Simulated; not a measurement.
# Au6Si6Nd3, a composed functional: a self-consistent calculation at fixed positions

Program: an electronic-structure code (development build), plane waves with its own PAW datasets. The cell is a slab in vacuum. It was generated, and needn't be a real material.

## Input

Lengths are in Å, energies in eV and positions fractional. Keys for the starting density, mixing and convergence are left out.

```yaml
crystal:
  lattice:
    - [4.216401, 0.0, 0.0]
    - [2.106458, 5.43154, 0.0]
    - [0.0, 0.0, 23.475977]
  atoms:
    - { symbol: Au, position: [0.172003, 0.695271, 0.10528] }
    - { symbol: Au, position: [0.972383, 0.966519, 0.275268] }
    - { symbol: Au, position: [0.842968, 0.250991, 0.428225] }
    - { symbol: Au, position: [0.741224, 0.567612, 0.013773] }
    - { symbol: Au, position: [0.558366, 0.868001, 0.18721] }
    - { symbol: Au, position: [0.466029, 0.128128, 0.348417] }
    - { symbol: Si, position: [0.382768, 0.30359, 0.045758] }
    - { symbol: Si, position: [0.240647, 0.5774, 0.209142] }
    - { symbol: Si, position: [0.047517, 0.924163, 0.384846] }
    - { symbol: Si, position: [0.546587, 0.947044, 0.082255] }
    - { symbol: Si, position: [0.39998, 0.234936, 0.251191] }
    - { symbol: Si, position: [0.167812, 0.516181, 0.407564] }
    - { symbol: Nd, position: [0.902763, 0.267134, 0.136157] }
    - { symbol: Nd, position: [0.695436, 0.599826, 0.312958] }
    - { symbol: Nd, position: [0.599154, 0.875476, 0.484715] }
kpoints:
  mp_grid: { grid: [5, 4, 1], shift: [0.5, 0.0, 0.0] }
magnetization:
  spin_polarized: false
scf:
  occupations: { method: cold, width: 0.0705 }
  lower_state_search: "off"
hamiltonian:
  pseudopotentials: { kind: paw }
  xc:
    exchange: { pbe: { weight: 1.0, kappa: 0.524, mu: 0.2273 } }
    correlation: lda
basis:
  ecutwfc: 420
```

## Result

- Free energy: -105514.3559 eV per cell, -7034.2904 eV per atom (its zero depends on the PAW datasets)
- Energy extrapolated to zero smearing: -105514.3320 eV per cell
- Valence electrons: 180
- k-points at the start of the run: 11
- Spin: not polarised

Electrons near each atom are the smooth valence density's integral over a sphere (radii in Å: Au 1.40, Si 1.40, Nd 1.40). The spheres may overlap, only waves up to 11 Å⁻¹ are summed, and the values aren't ionic charges.

| Atom | Electrons |
|---|---|
| Au 1 | 18.09 |
| Au 2 | 18.16 |
| Au 3 | 18.30 |
| Au 4 | 17.79 |
| Au 5 | 18.10 |
| Au 6 | 18.30 |
| Si 7 | 3.55 |
| Si 8 | 3.73 |
| Si 9 | 4.39 |
| Si 10 | 3.77 |
| Si 11 | 3.96 |
| Si 12 | 3.58 |
| Nd 13 | 11.62 |
| Nd 14 | 11.65 |
| Nd 15 | 11.53 |

Long-wave Fourier components of the smooth valence density, as its integral over the cell times exp(-iG·r), in electrons:

| h k l | d, Å | Re | Im |
|---|---|---|---|
| 0 0 1 | 23.476 | 2.01 | -113 |
| 0 0 2 | 11.738 | -0.56 | 2.61 |
| 0 0 3 | 7.825 | 6.59 | -32.3 |
| 0 0 4 | 5.869 | -3.64 | -4.48 |
| 0 1 0 | 5.431 | 14.6 | 10.8 |
| 0 1 1 | 5.292 | -21.6 | 3.59 |
| 0 1 -1 | 5.292 | -32.6 | 45.6 |
| 0 1 2 | 4.929 | 1.92 | 8.02 |
| 0 1 -2 | 4.929 | -54.9 | -14.2 |
| 0 0 5 | 4.695 | -6.14 | -3.44 |
| 0 1 3 | 4.462 | -28.5 | 5.26 |
| 0 1 -3 | 4.462 | -1.21 | -26.0 |
| 0 1 4 | 3.986 | 9.86 | 25.4 |
| 0 1 -4 | 3.986 | -10.1 | 10.2 |

A later search on this cell and these settings reached a state 1.4 meV per atom lower, so the state above isn't the ground state.
